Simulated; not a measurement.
# SnNiF6, r2SCAN +U: a self-consistent calculation at fixed positions

Program: an electronic-structure code (development build), plane waves with its own PAW datasets. The cell is a known structure type with other elements put in, at an estimated volume. It was generated, and needn't be a real material.

## Input

Lengths are in Å, energies in eV and positions fractional. Keys for the starting density, mixing and convergence are left out.

```yaml
crystal:
  lattice:
    - [2.694692, 4.667335, 0.0]
    - [-2.694692, 4.667335, 0.0]
    - [0.0, -3.111557, 4.694043]
  atoms:
    - { symbol: Sn, position: [0.0, 0.0, 0.0] }
    - { symbol: Ni, position: [0.5, 0.5, 0.5] }
    - { symbol: F, position: [0.421, 0.809, 0.249] }
    - { symbol: F, position: [0.019, 0.421, 0.249] }
    - { symbol: F, position: [0.809, 0.019, 0.249] }
    - { symbol: F, position: [0.579, 0.191, 0.751] }
    - { symbol: F, position: [0.981, 0.579, 0.751] }
    - { symbol: F, position: [0.191, 0.981, 0.751] }
kpoints:
  mp_grid: { grid: [4, 4, 4], shift: [0.0, 0.0, 0.5] }
magnetization:
  spin_polarized: true
scf:
  occupations: { method: fermi_dirac, width: 0.0488 }
hamiltonian:
  pseudopotentials: { kind: paw }
  xc: r2scan
  hubbard:
    projectors: all-electron-ortho-atomic
    sites:
      - { species: Ni, l: d, u_eff: 5.54 }
      - { species: F, l: p, u_eff: 0.0 }
    v: [{ species: [Ni, F], l: [d, p], v: 0.43, r_cut: 2.92 }]
basis:
  ecutwfc: 500
```

## Result

- Free energy: -16741.8654 eV per cell, -2092.7332 eV per atom (its zero depends on the PAW datasets)
- Energy extrapolated to zero smearing: -16741.8654 eV per cell
- Valence electrons: 74
- k-points at the start of the run: 12
- Spin: collinear
- Total spin moment of the cell: about 2.0 μB

Electrons near each atom are the smooth valence density's integral over a sphere (radii in Å: Sn 1.40, Ni 1.38, F 0.96). The spheres may overlap, only waves up to 11 Å⁻¹ are summed, and the values aren't ionic charges. The spin moments are the program's own, from other spheres that don't overlap.

| Atom | Electrons | Spin moment, μB |
|---|---|---|
| Sn 1 | 12.41 | 0.00 |
| Ni 2 | 16.22 | 1.89 |
| F 3 | 6.69 | 0.01 |
| F 4 | 6.69 | 0.01 |
| F 5 | 6.69 | 0.01 |
| F 6 | 6.69 | 0.01 |
| F 7 | 6.69 | 0.01 |
| F 8 | 6.69 | 0.01 |

Long-wave Fourier components of the smooth valence density, as its integral over the cell times exp(-iG·r), in electrons:

| h k l | d, Å | Re | Im |
|---|---|---|---|
| 0 0 1 | 4.694 | -4.63 | 0.00 |
| 1 1 -1 | 4.430 | 1.12 | 0.00 |
| 0 1 0 | 4.430 | 1.12 | 0.00 |
| 1 0 0 | 4.430 | 1.12 | 0.00 |
| 1 1 0 | 3.890 | 19.9 | 0.00 |
| 0 1 -1 | 3.890 | 19.9 | 0.00 |
| 1 0 -1 | 3.890 | 19.9 | 0.00 |
| 0 1 1 | 2.811 | 24.0 | 0.00 |
| 1 0 1 | 2.811 | 24.0 | 0.00 |
| 1 1 -2 | 2.811 | 24.0 | 0.00 |
| 1 2 -1 | 2.695 | 6.24 | 0.00 |
| 1 -1 0 | 2.695 | 6.24 | 0.00 |
| 2 1 -1 | 2.695 | 6.24 | 0.00 |
| 1 1 1 | 2.411 | -9.93 | 0.00 |

This state isn't known to be the ground state.
